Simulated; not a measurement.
# O4Pt2Ag2, PBE: a self-consistent calculation at fixed positions

Program: an electronic-structure code (development build), plane waves with its own PAW datasets. The cell is a known structure type with other elements put in, at an estimated volume. It was generated, and needn't be a real material.

## Input

Lengths are in Å, energies in eV and positions fractional. Keys for the starting density, mixing and convergence are left out.

```yaml
crystal:
  lattice:
    - [5.935435, 0.0, 0.0]
    - [0.0, 2.839562, 0.0]
    - [-1.911043, 0.0, 5.844759]
  atoms:
    - { symbol: O, position: [0.2969, 0.504, 0.3561] }
    - { symbol: O, position: [0.7031, 0.004, 0.1439] }
    - { symbol: O, position: [0.7031, 0.496, 0.6439] }
    - { symbol: O, position: [0.2969, 0.996, 0.8561] }
    - { symbol: Pt, position: [0.5, 0.0, 0.5] }
    - { symbol: Pt, position: [0.5, 0.5, 0.0] }
    - { symbol: Ag, position: [0.0, 0.0, 0.0] }
    - { symbol: Ag, position: [0.0, 0.5, 0.5] }
kpoints:
  mp_grid: { grid: [3, 6, 3], shift: [0.5, 0.0, 0.5] }
magnetization:
  spin_polarized: false
scf:
  occupations: { method: fermi_dirac }
  lower_state_search: "off"
hamiltonian:
  pseudopotentials: { kind: paw }
  xc: pbe
basis:
  ecutwfc: 420
```

## Result

- Free energy: -42486.6505 eV per cell, -5310.8313 eV per atom (its zero depends on the PAW datasets)
- Energy extrapolated to zero smearing: -42486.5601 eV per cell
- Valence electrons: 98
- k-points at the start of the run: 20
- Spin: not polarised

Electrons near each atom are the smooth valence density's integral over a sphere (radii in Å: O 0.95, Pt 1.40, Ag 1.40). The spheres may overlap, only waves up to 11 Å⁻¹ are summed, and the values aren't ionic charges.

| Atom | Electrons |
|---|---|
| O 1 | 5.78 |
| O 2 | 5.78 |
| O 3 | 5.78 |
| O 4 | 5.78 |
| Pt 5 | 17.95 |
| Pt 6 | 17.95 |
| Ag 7 | 18.00 |
| Ag 8 | 18.00 |

Long-wave Fourier components of the smooth valence density, as its integral over the cell times exp(-iG·r), in electrons:

| h k l | d, Å | Re | Im |
|---|---|---|---|
| 1 0 0 | 5.641 | -3.67 | 0.00 |
| 1 0 -2 | 3.004 | -11.0 | 0.00 |
| 0 0 2 | 2.922 | 41.5 | 0.00 |
| 2 0 0 | 2.821 | 30.4 | 0.00 |
| 0 1 1 | 2.554 | 13.4 | 0.00 |
| 0 1 -1 | 2.554 | 13.4 | 0.00 |
| 1 1 0 | 2.536 | 0.37 | 0.00 |
| 1 -1 0 | 2.536 | -0.37 | 0.00 |
| 1 1 -1 | 2.455 | 24.7 | 0.00 |
| 1 -1 -1 | 2.455 | 24.7 | 0.00 |
| 2 0 -2 | 2.444 | 49.4 | 0.00 |
| 1 0 2 | 2.317 | 18.1 | 0.00 |
| 1 1 1 | 2.216 | 42.4 | 0.00 |
| 1 -1 1 | 2.216 | 42.4 | 0.00 |

This state isn't known to be the ground state.
